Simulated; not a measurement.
# Pd3S3Eu3, a composed functional: a self-consistent calculation at fixed positions

Program: an electronic-structure code (development build), plane waves with its own PAW datasets. The cell is a known structure type with other elements put in, at an estimated volume. It was generated, and needn't be a real material.

## Input

Lengths are in Å, energies in eV and positions fractional. Keys for the starting density, mixing and convergence are left out.

```yaml
crystal:
  lattice:
    - [3.772486, 6.534134, 0.0]
    - [-3.772486, 6.534134, 0.0]
    - [0.0, 0.0, 3.780181]
  atoms:
    - { symbol: Pd, position: [0.0, 0.0, 0.5] }
    - { symbol: S, position: [0.245, 0.755, 0.5] }
    - { symbol: S, position: [0.755, 0.0, 0.5] }
    - { symbol: S, position: [0.0, 0.245, 0.5] }
    - { symbol: Pd, position: [0.3333, 0.3334, 0.0] }
    - { symbol: Pd, position: [0.6667, 0.6666, 0.0] }
    - { symbol: Eu, position: [0.585, 0.415, 0.5] }
    - { symbol: Eu, position: [0.415, 0.0, 0.5] }
    - { symbol: Eu, position: [0.0, 0.585, 0.5] }
kpoints:
  mp_grid: { grid: [3, 3, 5], shift: [0.0, 0.0, 0.0] }
magnetization:
  spin_polarized: false
scf:
  occupations: { method: gaussian, width: 0.0386 }
  lower_state_search: "off"
hamiltonian:
  pseudopotentials: { kind: paw }
  xc: { exchange: pbe, correlation: lyp }
basis:
  ecutwfc: 420
```

## Result

- Free energy: -49876.4279 eV per cell, -5541.8253 eV per atom (its zero depends on the PAW datasets)
- Energy extrapolated to zero smearing: -49876.4036 eV per cell
- Valence electrons: 123
- k-points at the start of the run: 12
- Spin: not polarised

Electrons near each atom are the smooth valence density's integral over a sphere (radii in Å: Pd 1.40, S 1.32, Eu 1.40). The spheres may overlap, only waves up to 11 Å⁻¹ are summed, and the values aren't ionic charges.

| Atom | Electrons |
|---|---|
| Pd 1 | 19.31 |
| S 2 | 6.44 |
| S 3 | 6.43 |
| S 4 | 6.44 |
| Pd 5 | 17.32 |
| Pd 6 | 17.32 |
| Eu 7 | 14.93 |
| Eu 8 | 14.93 |
| Eu 9 | 14.93 |

Long-wave Fourier components of the smooth valence density, as its integral over the cell times exp(-iG·r), in electrons:

| h k l | d, Å | Re | Im |
|---|---|---|---|
| 0 1 0 | 6.534 | -5.34 | 0.00 |
| 1 1 0 | 6.534 | -5.32 | 0.00 |
| 1 0 0 | 6.534 | -5.32 | 0.00 |
| 0 0 1 | 3.780 | -31.8 | 0.00 |
| 1 2 0 | 3.772 | 23.0 | -14.5 |
| 1 -1 0 | 3.772 | 23.0 | -14.5 |
| 2 1 0 | 3.772 | 23.0 | 14.5 |
| 0 1 1 | 3.272 | -20.5 | 0.00 |
| 0 1 -1 | 3.272 | -20.5 | 0.00 |
| 1 0 1 | 3.272 | -20.5 | 0.00 |
| 1 0 -1 | 3.272 | -20.5 | 0.00 |
| 1 1 1 | 3.272 | -20.5 | 0.00 |
| 1 1 -1 | 3.272 | -20.5 | 0.00 |
| 0 2 0 | 3.267 | 17.1 | 0.00 |

A later search on this cell and these settings reached a state 23 meV per atom lower, so the state above isn't the ground state.
